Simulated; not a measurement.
# Se6NaBiCs2, a composed functional: a self-consistent calculation at fixed positions

Program: an electronic-structure code (development build), plane waves with its own PAW datasets. The cell is a known structure type with other elements put in, at an estimated volume. It was generated, and needn't be a real material.

## Input

Lengths are in Å, energies in eV and positions fractional. Keys for the starting density, mixing and convergence are left out.

```yaml
crystal:
  lattice:
    - [0.0, 5.248323, 5.248323]
    - [5.248323, 0.0, 5.248323]
    - [5.248323, 5.248323, 0.0]
  atoms:
    - { symbol: Se, position: [0.76, 0.24, 0.24] }
    - { symbol: Se, position: [0.24, 0.76, 0.24] }
    - { symbol: Se, position: [0.24, 0.76, 0.76] }
    - { symbol: Se, position: [0.76, 0.24, 0.76] }
    - { symbol: Se, position: [0.24, 0.24, 0.76] }
    - { symbol: Se, position: [0.76, 0.76, 0.24] }
    - { symbol: Na, position: [0.5, 0.5, 0.5] }
    - { symbol: Bi, position: [0.0, 0.0, 0.0] }
    - { symbol: Cs, position: [0.25, 0.25, 0.25] }
    - { symbol: Cs, position: [0.75, 0.75, 0.75] }
kpoints:
  mp_grid: { grid: [2, 2, 2], shift: [0, 0, 0] }
magnetization:
  spin_polarized: false
scf:
  occupations: { method: fermi_dirac }
hamiltonian:
  pseudopotentials: { kind: paw }
  xc:
    exchange: pbe
    correlation: pbe
    exx: { coeff: 0.178, omega: 0.214 }
basis:
  ecutwfc: 420
```

## Result

The hybrid ran on the mesh above. Its free energy and density were then corrected to a 3×3×3 mesh, by adding the change that a PBE run showed between the two meshes.

- Free energy: -58055.3184 eV per cell, -5805.5318 eV per atom (its zero depends on the PAW datasets)
- Valence electrons: 138
- k-points at the start of the run: 3
- Spin: not polarised

Electrons near each atom are the smooth valence density's integral over a sphere (radii in Å: Se 1.40, Na 1.40, Bi 1.40, Cs 1.40). The spheres may overlap, only waves up to 11 Å⁻¹ are summed, and the values aren't ionic charges.

| Atom | Electrons |
|---|---|
| Se 1 | 14.96 |
| Se 2 | 14.96 |
| Se 3 | 14.96 |
| Se 4 | 14.96 |
| Se 5 | 14.96 |
| Se 6 | 14.96 |
| Na 7 | 8.46 |
| Bi 8 | 13.17 |
| Cs 9 | 6.78 |
| Cs 10 | 6.78 |

Long-wave Fourier components of the smooth valence density, as its integral over the cell times exp(-iG·r), in electrons:

| h k l | d, Å | Re | Im |
|---|---|---|---|
| 0 0 1 | 6.060 | 9.70 | 0.00 |
| 0 1 0 | 6.060 | 9.70 | 0.00 |
| 1 0 0 | 6.060 | 9.70 | 0.00 |
| 1 1 1 | 6.060 | 9.70 | 0.00 |
| 0 1 1 | 5.248 | 35.4 | 0.00 |
| 1 0 1 | 5.248 | 35.4 | 0.00 |
| 1 1 0 | 5.248 | 35.4 | 0.00 |
| 0 1 -1 | 3.711 | 0.92 | 0.00 |
| 1 0 -1 | 3.711 | 0.92 | 0.00 |
| 1 1 2 | 3.711 | 0.92 | 0.00 |
| 1 2 1 | 3.711 | 0.92 | 0.00 |
| 1 -1 0 | 3.711 | 0.92 | 0.00 |
| 2 1 1 | 3.711 | 0.92 | 0.00 |
| 0 1 2 | 3.165 | 0.09 | 0.00 |

This state isn't known to be the ground state.
